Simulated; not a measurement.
# CaSn3, a composed functional: a self-consistent calculation at fixed positions

Program: an electronic-structure code (development build), plane waves with its own PAW datasets. The cell is strained, with displaced atoms. It was generated, and needn't be a real material.

## Input

Lengths are in Å, energies in eV and positions fractional. Keys for the starting density, mixing and convergence are left out.

```yaml
crystal:
  lattice:
    - [4.790265, -0.044506, 0.02074]
    - [-0.044506, 4.756692, 0.099959]
    - [0.02074, 0.099959, 4.651932]
  atoms:
    - { symbol: Ca, position: [0.022492, 0.987441, 0.983089] }
    - { symbol: Sn, position: [0.969969, 0.512924, 0.464917] }
    - { symbol: Sn, position: [0.462331, 0.931869, 0.547426] }
    - { symbol: Sn, position: [0.556002, 0.472742, 0.020126] }
kpoints:
  mp_grid: { grid: [4, 4, 4], shift: [0.0, 0.0, 0.0] }
magnetization:
  spin_polarized: false
scf:
  occupations: { method: methfessel_paxton, width: 0.0391 }
  lower_state_search: "off"
hamiltonian:
  pseudopotentials: { kind: paw }
  xc: { exchange: r2scan, correlation: pbe }
basis:
  ecutwfc: 500
```

## Result

- Free energy: -19937.3041 eV per cell, -4984.3260 eV per atom (its zero depends on the PAW datasets)
- Energy extrapolated to zero smearing: -19937.3040 eV per cell
- Valence electrons: 52
- k-points at the start of the run: 36
- Spin: not polarised

Electrons near each atom are the smooth valence density's integral over a sphere (radii in Å: Ca 1.40, Sn 1.40). The spheres may overlap, only waves up to 11 Å⁻¹ are summed, and the values aren't ionic charges.

| Atom | Electrons |
|---|---|
| Ca 1 | 8.47 |
| Sn 2 | 12.24 |
| Sn 3 | 12.21 |
| Sn 4 | 12.21 |

Long-wave Fourier components of the smooth valence density, as its integral over the cell times exp(-iG·r), in electrons:

| h k l | d, Å | Re | Im |
|---|---|---|---|
| 1 0 0 | 4.790 | -2.73 | 2.19 |
| 0 1 0 | 4.753 | -4.25 | 4.13 |
| 0 0 1 | 4.649 | -2.81 | 0.26 |
| 1 -1 0 | 3.406 | -3.79 | -6.57 |
| 0 1 1 | 3.396 | -2.99 | 0.82 |
| 1 0 1 | 3.352 | -1.19 | -0.21 |
| 1 1 0 | 3.342 | -1.09 | -8.42 |
| 1 0 -1 | 3.320 | -4.11 | 5.29 |
| 0 1 -1 | 3.255 | -0.65 | -11.1 |
| 1 -1 -1 | 2.779 | 27.1 | -3.40 |
| 1 1 1 | 2.762 | 26.6 | 3.10 |
| 1 -1 1 | 2.717 | 24.0 | -5.08 |
| 1 1 -1 | 2.668 | 23.5 | 3.91 |
| 2 0 0 | 2.395 | 21.1 | -0.02 |

This state isn't known to be the ground state.
